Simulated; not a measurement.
# O8Cd2Mo2, r2SCAN: a self-consistent calculation at fixed positions

Program: an electronic-structure code (development build), plane waves with its own PAW datasets. The cell is a slab in vacuum. It was generated, and needn't be a real material.

## Input

Lengths are in Å, energies in eV and positions fractional. Keys for the starting density, mixing and convergence are left out.

```yaml
crystal:
  lattice:
    - [6.758281, 0.0, 0.0]
    - [1.934836, -4.678321, 0.0]
    - [0.0, 0.0, 20.50600286]
  atoms:
    - { symbol: O, position: [0.143623, 0.171836, 0.58437791] }
    - { symbol: O, position: [0.582533, 0.061988, 0.54908604] }
    - { symbol: O, position: [0.028102, 0.731694, 0.51816407] }
    - { symbol: O, position: [0.37994, 0.453288, 0.43436643] }
    - { symbol: O, position: [0.744081, 0.884937, 0.42135851] }
    - { symbol: O, position: [0.284788, 0.019753, 0.44683747] }
    - { symbol: O, position: [0.840811, 0.332122, 0.48390538] }
    - { symbol: O, position: [0.476761, 0.608138, 0.56304972] }
    - { symbol: Cd, position: [0.049442, 0.47295, 0.41451277] }
    - { symbol: Cd, position: [0.818248, 0.585475, 0.58548723] }
    - { symbol: Mo, position: [0.224422, 0.883926, 0.52557666] }
    - { symbol: Mo, position: [0.633574, 0.192643, 0.47121772] }
kpoints:
  mp_grid: { grid: [3, 4, 1], shift: [0.5, 0.5, 0.0] }
magnetization:
  spin_polarized: false
scf:
  occupations: { method: gaussian, width: 0.0277 }
  lower_state_search: "off"
hamiltonian:
  pseudopotentials: { kind: paw }
  xc: r2scan
efield:
  axis: 3
  dipole_correction: true
  amplitude: -0.161
basis:
  ecutwfc: 500
```

## Result

- Free energy: -31018.2501 eV per cell, -2584.8542 eV per atom (its zero depends on the PAW datasets)
- Energy extrapolated to zero smearing: -31018.2501 eV per cell
- Valence electrons: 116
- k-points at the start of the run: 6
- Spin: not polarised

Electrons near each atom are the smooth valence density's integral over a sphere (radii in Å: O 0.95, Cd 1.40, Mo 1.40). The spheres may overlap, only waves up to 11 Å⁻¹ are summed, and the values aren't ionic charges.

| Atom | Electrons |
|---|---|
| O 1 | 5.67 |
| O 2 | 5.67 |
| O 3 | 5.77 |
| O 4 | 5.67 |
| O 5 | 5.72 |
| O 6 | 5.65 |
| O 7 | 5.75 |
| O 8 | 5.63 |
| Cd 9 | 18.49 |
| Cd 10 | 18.42 |
| Mo 11 | 13.68 |
| Mo 12 | 13.85 |

Long-wave Fourier components of the smooth valence density, as its integral over the cell times exp(-iG·r), in electrons:

| h k l | d, Å | Re | Im |
|---|---|---|---|
| 0 0 1 | 20.506 | -106 | -0.20 |
| 0 0 2 | 10.253 | 78.2 | 0.45 |
| 0 0 3 | 6.835 | -41.4 | -0.72 |
| 1 0 0 | 6.245 | 14.1 | 5.26 |
| 1 0 1 | 5.974 | -17.2 | -6.77 |
| 1 0 -1 | 5.974 | -5.56 | -1.78 |
| 1 0 2 | 5.334 | 13.8 | 5.78 |
| 1 0 -2 | 5.334 | -5.04 | -2.33 |
| 0 0 4 | 5.127 | 5.68 | 0.93 |
| 1 1 0 | 4.705 | -17.9 | -3.73 |
| 0 1 0 | 4.678 | -14.6 | 1.42 |
| 1 0 3 | 4.611 | -5.31 | -2.67 |
| 1 0 -3 | 4.611 | 13.5 | 5.47 |
| 1 1 1 | 4.586 | 25.3 | 5.28 |

This state isn't known to be the ground state.
